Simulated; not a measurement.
# CuClF3, PBE: a self-consistent calculation at fixed positions

Program: an electronic-structure code (development build), plane waves with its own PAW datasets. The system is an isolated atom, molecule or cluster in a periodic box.

## Input

Lengths are in Å, energies in eV and positions fractional. Keys for the starting density, mixing and convergence are left out.

```yaml
crystal:
  lattice:
    - [12.446335, 0.0, 0.0]
    - [0.0, 11.835629, 0.0]
    - [0.0, 0.0, 11.56963]
  atoms:
    - { symbol: Cu, position: [0.529574807, 0.528549227, 0.45790031], spin: 1 }
    - { symbol: Cl, position: [0.366277039, 0.59508074, 0.403296146] }
    - { symbol: F, position: [0.633722961, 0.614823466, 0.41017363] }
    - { symbol: F, position: [0.549590396, 0.385176534, 0.394032187] }
    - { symbol: F, position: [0.529677473, 0.514157587, 0.605967813] }
kpoints:
  mp_grid: { grid: [1, 1, 1], shift: [0.0, 0.0, 0.0] }
magnetization:
  spin_polarized: true
scf:
  occupations: { method: fermi_dirac }
hamiltonian:
  pseudopotentials: { kind: paw }
  xc: pbe
total_charge: 1
basis:
  ecutwfc: 420
```

## Result

- Free energy: -10114.3489 eV per cell, -2022.8698 eV per atom (its zero depends on the PAW datasets)
- Energy extrapolated to zero smearing: -10114.2536 eV per cell
- Valence electrons: 46
- k-points at the start of the run: 1
- Spin: collinear
- Total spin moment of the cell: about 4.0 μB

Electrons near each atom are the smooth valence density's integral over a sphere (radii in Å: Cu 1.40, Cl 1.28, F 0.96). The spheres may overlap, only waves up to 11 Å⁻¹ are summed, and the values aren't ionic charges. The spin moments are the program's own, from other spheres that don't overlap.

| Atom | Electrons | Spin moment, μB |
|---|---|---|
| Cu 1 | 19.52 | 1.09 |
| Cl 2 | 5.78 | 0.77 |
| F 3 | 6.52 | 0.51 |
| F 4 | 6.43 | 0.58 |
| F 5 | 6.53 | 0.51 |

Long-wave Fourier components of the smooth valence density, as its integral over the cell times exp(-iG·r), in electrons:

| h k l | d, Å | Re | Im |
|---|---|---|---|
| 1 0 0 | 12.446 | -39.9 | 7.15 |
| 0 1 0 | 11.836 | -40.1 | 7.36 |
| 0 0 1 | 11.570 | -39.2 | -12.0 |
| 1 1 0 | 8.577 | 35.2 | -10.8 |
| 1 -1 0 | 8.577 | 35.5 | -1.36 |
| 1 0 1 | 8.474 | 35.8 | 2.82 |
| 1 0 -1 | 8.474 | 32.7 | -15.5 |
| 0 1 1 | 8.273 | 36.4 | 2.53 |
| 0 1 -1 | 8.273 | 32.4 | -15.6 |
| 1 1 1 | 6.890 | -31.8 | 2.52 |
| 1 1 -1 | 6.890 | -28.5 | 17.1 |
| 1 -1 1 | 6.890 | -31.2 | -5.54 |
| 1 -1 -1 | 6.890 | -30.6 | 7.60 |
| 2 0 0 | 6.223 | 26.2 | -13.3 |

This state isn't known to be the ground state.
